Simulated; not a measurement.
# O4SmClBi2, r2SCAN: a self-consistent calculation at fixed positions

Program: an electronic-structure code (development build), plane waves with its own PAW datasets. The cell is a slab in vacuum. It was generated, and needn't be a real material.

## Input

Lengths are in Å, energies in eV and positions fractional. Keys for the starting density, mixing and convergence are left out.

```yaml
crystal:
  lattice:
    - [4.259226, 0.0, 0.0]
    - [-0.267478, 3.932289, 0.0]
    - [0.0, 0.0, 24.6533777]
  atoms:
    - { symbol: O, position: [0.379346, 0.056036, 0.65521966] }
    - { symbol: O, position: [0.915986, 0.489653, 0.64780653] }
    - { symbol: O, position: [0.481351, 0.007491, 0.40906965] }
    - { symbol: O, position: [0.994627, 0.493332, 0.41027875] }
    - { symbol: Sm, position: [0.984969, 0.984366, 0.34478034] }
    - { symbol: Cl, position: [0.913004, 0.04809, 0.52337738] }
    - { symbol: Bi, position: [0.40887, 0.516353, 0.60299596] }
    - { symbol: Bi, position: [0.435831, 0.528218, 0.45697055] }
kpoints:
  mp_grid: { grid: [4, 5, 1], shift: [0.5, 0.5, 0.0] }
magnetization:
  spin_polarized: false
scf:
  occupations: { method: fermi_dirac, width: 0.0751 }
hamiltonian:
  pseudopotentials: { kind: paw }
  xc: r2scan
efield:
  axis: 3
  dipole_correction: true
  amplitude: -0.07
basis:
  ecutwfc: 500
```

## Result

- Free energy: -36429.8547 eV per cell, -4553.7318 eV per atom (its zero depends on the PAW datasets)
- Energy extrapolated to zero smearing: -36429.7686 eV per cell
- Valence electrons: 77
- k-points at the start of the run: 10
- Spin: not polarised

Electrons near each atom are the smooth valence density's integral over a sphere (radii in Å: O 0.95, Sm 1.40, Cl 1.28, Bi 1.40). The spheres may overlap, only waves up to 11 Å⁻¹ are summed, and the values aren't ionic charges.

| Atom | Electrons |
|---|---|
| O 1 | 5.36 |
| O 2 | 5.34 |
| O 3 | 5.62 |
| O 4 | 5.62 |
| Sm 5 | 13.57 |
| Cl 6 | 6.19 |
| Bi 7 | 12.53 |
| Bi 8 | 12.55 |

Long-wave Fourier components of the smooth valence density, as its integral over the cell times exp(-iG·r), in electrons:

| h k l | d, Å | Re | Im |
|---|---|---|---|
| 0 0 1 | 24.653 | -58.8 | -3.67 |
| 0 0 2 | 12.327 | 18.0 | 5.40 |
| 0 0 3 | 8.218 | 16.4 | -6.12 |
| 0 0 4 | 6.163 | -25.5 | 7.81 |
| 0 0 5 | 4.931 | 12.8 | -10.3 |
| 1 0 0 | 4.249 | -1.82 | -7.29 |
| 1 0 1 | 4.188 | 8.10 | -4.80 |
| 1 0 -1 | 4.188 | 1.45 | 16.6 |
| 0 0 6 | 4.109 | 3.42 | 11.0 |
| 1 0 2 | 4.017 | -13.7 | 9.03 |
| 1 0 -2 | 4.017 | -6.22 | -13.8 |
| 0 1 0 | 3.932 | -4.48 | -0.19 |
| 0 1 1 | 3.883 | 9.28 | -11.5 |
| 0 1 -1 | 3.883 | 4.55 | 11.4 |

This state isn't known to be the ground state.
